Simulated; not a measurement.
# Pt2As2O10, a composed functional: a self-consistent calculation at fixed positions

Program: an electronic-structure code (development build), plane waves with its own PAW datasets. The cell is a slab in vacuum. It was generated, and needn't be a real material.

## Input

Lengths are in Å, energies in eV and positions fractional. Keys for the starting density, mixing and convergence are left out.

```yaml
crystal:
  lattice:
    - [7.502608, 0.0, 0.0]
    - [3.764191, 6.442806, 0.0]
    - [0.0, 0.0, 12.09422]
  atoms:
    - { symbol: Pt, position: [0.492399, 0.653916, 0.053982] }
    - { symbol: Pt, position: [0.995359, 0.940983, 0.216245] }
    - { symbol: As, position: [0.757643, 0.412185, 0.296569] }
    - { symbol: As, position: [0.274159, 0.413436, 0.139582] }
    - { symbol: O, position: [0.256404, 0.872046, 0.137734] }
    - { symbol: O, position: [0.751039, 0.97569, 0.292172] }
    - { symbol: O, position: [0.582865, 0.888672, 0.017181] }
    - { symbol: O, position: [0.082743, 0.610528, 0.177776] }
    - { symbol: O, position: [0.857422, 0.003774, 0.063956] }
    - { symbol: O, position: [0.350238, 0.229122, 0.212082] }
    - { symbol: O, position: [0.712367, 0.51444, 0.180042] }
    - { symbol: O, position: [0.222064, 0.341661, 0.022918] }
    - { symbol: O, position: [0.948715, 0.215377, 0.234494] }
    - { symbol: O, position: [0.447234, 0.429304, 0.069796] }
kpoints:
  mp_grid: { grid: [3, 3, 1], shift: [0.5, 0.5, 0.0] }
magnetization:
  spin_polarized: false
scf:
  occupations: { method: fermi_dirac }
  lower_state_search: "off"
hamiltonian:
  pseudopotentials: { kind: paw }
  xc:
    exchange: { pbe: { weight: 1.0, kappa: 1.019, mu: 0.1274 } }
    correlation: lyp
basis:
  ecutwfc: 420
```

## Result

- Free energy: -39922.2574 eV per cell, -2851.5898 eV per atom (its zero depends on the PAW datasets)
- Energy extrapolated to zero smearing: -39921.9275 eV per cell
- Valence electrons: 126
- k-points at the start of the run: 5
- Spin: not polarised

Electrons near each atom are the smooth valence density's integral over a sphere (radii in Å: Pt 1.40, As 1.40, O 0.95). The spheres may overlap, only waves up to 11 Å⁻¹ are summed, and the values aren't ionic charges.

| Atom | Electrons |
|---|---|
| Pt 1 | 16.93 |
| Pt 2 | 17.11 |
| As 3 | 15.91 |
| As 4 | 19.19 |
| O 5 | 5.50 |
| O 6 | 5.35 |
| O 7 | 5.18 |
| O 8 | 5.93 |
| O 9 | 5.24 |
| O 10 | 5.93 |
| O 11 | 5.86 |
| O 12 | 5.62 |
| O 13 | 5.85 |
| O 14 | 5.89 |

Long-wave Fourier components of the smooth valence density, as its integral over the cell times exp(-iG·r), in electrons:

| h k l | d, Å | Re | Im |
|---|---|---|---|
| 0 0 1 | 12.094 | 57.0 | -86.2 |
| 1 1 0 | 6.489 | 21.5 | 3.00 |
| 1 0 0 | 6.478 | -1.67 | -0.51 |
| 0 1 0 | 6.443 | -13.4 | -1.15 |
| 0 0 2 | 6.047 | -20.3 | -47.9 |
| 1 1 1 | 5.718 | 7.64 | -14.2 |
| 1 1 -1 | 5.718 | 0.81 | 25.0 |
| 1 0 1 | 5.710 | -12.5 | -30.2 |
| 1 0 -1 | 5.710 | -20.7 | -5.11 |
| 0 1 1 | 5.686 | -16.8 | 16.1 |
| 0 1 -1 | 5.686 | -3.34 | 2.86 |
| 1 1 2 | 4.424 | 0.11 | -9.00 |
| 1 1 -2 | 4.424 | -23.2 | 5.29 |
| 1 0 2 | 4.420 | -56.9 | -7.26 |

This state isn't known to be the ground state.
